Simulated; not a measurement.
# Ge4Co4La4, a composed functional: a self-consistent calculation at fixed positions

Program: an electronic-structure code (development build), plane waves with its own PAW datasets. The cell is a crystal's, with a point defect. It was generated, and needn't be a real material.

## Input

Lengths are in Å, energies in eV and positions fractional. Keys for the starting density, mixing and convergence are left out.

```yaml
crystal:
  lattice:
    - [4.273369, -0.027488, -7.102094]
    - [0.005645, 4.259648, 0.019773]
    - [4.018562, 0.038779, 6.950037]
  atoms:
    - { symbol: Ge, position: [0.004529, 0.006069, 0.999282] }
    - { symbol: Co, position: [0.50347, 0.987543, 0.509753], spin: 3.0 }
    - { symbol: Co, position: [0.2475, 0.492255, 0.238134], spin: -3.0 }
    - { symbol: Co, position: [0.752002, 0.492769, 0.745255], spin: -3.0 }
    - { symbol: La, position: [0.328582, 0.507327, 0.658822] }
    - { symbol: La, position: [0.838955, 0.503043, 0.167385] }
    - { symbol: La, position: [0.416337, 0.012506, 0.080013] }
    - { symbol: La, position: [0.911297, 0.003344, 0.582826] }
    - { symbol: Co, position: [0.084934, 0.49732, 0.917105], spin: 3.0 }
    - { symbol: Ge, position: [0.589664, 0.513578, 0.422335] }
    - { symbol: Ge, position: [0.159196, 0.996837, 0.335191] }
    - { symbol: Ge, position: [0.662007, 0.99714, 0.830066] }
kpoints:
  mp_grid: { grid: [3, 4, 3], shift: [0.5, 0.5, 0.0] }
magnetization:
  spin_polarized: true
scf:
  occupations: { method: fermi_dirac }
hamiltonian:
  pseudopotentials: { kind: paw }
  xc: { exchange: b88, correlation: pbe }
basis:
  ecutwfc: 420
```

## Result

- Free energy: -62858.9728 eV per cell, -5238.2477 eV per atom (its zero depends on the PAW datasets)
- Energy extrapolated to zero smearing: -62858.7813 eV per cell
- Valence electrons: 168
- k-points at the start of the run: 18
- Spin: collinear
- Total spin moment of the cell: about -3.0 μB

Electrons near each atom are the smooth valence density's integral over a sphere (radii in Å: Ge 1.40, Co 1.39, La 1.40). The spheres may overlap, only waves up to 11 Å⁻¹ are summed, and the values aren't ionic charges. The spin moments are the program's own, from other spheres that don't overlap.

| Atom | Electrons | Spin moment, μB |
|---|---|---|
| Ge 1 | 13.31 | 0.00 |
| Co 2 | 16.87 | -0.59 |
| Co 3 | 16.79 | -1.06 |
| Co 4 | 16.85 | -0.87 |
| La 5 | 8.29 | 0.05 |
| La 6 | 8.31 | 0.02 |
| La 7 | 8.27 | 0.06 |
| La 8 | 8.29 | 0.05 |
| Co 9 | 16.82 | -1.00 |
| Ge 10 | 13.28 | 0.01 |
| Ge 11 | 13.28 | 0.00 |
| Ge 12 | 13.33 | 0.01 |

Long-wave Fourier components of the smooth valence density, as the integral over the cell of the density times exp(-iG·r), in electrons:

| h k l | d, Å | Re | Im |
|---|---|---|---|
| 1 0 0 | 7.255 | 0.75 | -1.18 |
| 0 0 1 | 7.026 | -0.62 | 3.10 |
| 1 0 -1 | 7.022 | 70.1 | -3.63 |
| 0 1 0 | 4.260 | -6.27 | 0.30 |
| 1 0 1 | 4.144 | -0.02 | -5.13 |
| 2 0 -1 | 4.141 | -2.34 | -2.82 |
| 1 0 -2 | 4.014 | -3.08 | -6.24 |
| 1 -1 0 | 3.677 | -5.83 | 4.05 |
| 1 1 0 | 3.670 | -7.24 | -0.51 |
| 1 -1 -1 | 3.657 | -4.58 | 23.1 |
| 0 1 1 | 3.654 | -6.03 | -3.52 |
| 0 1 -1 | 3.631 | -6.41 | -2.29 |
| 2 0 0 | 3.627 | -1.39 | -23.8 |
| 1 1 -1 | 3.627 | -5.93 | 23.2 |

This state isn't known to be the ground state.
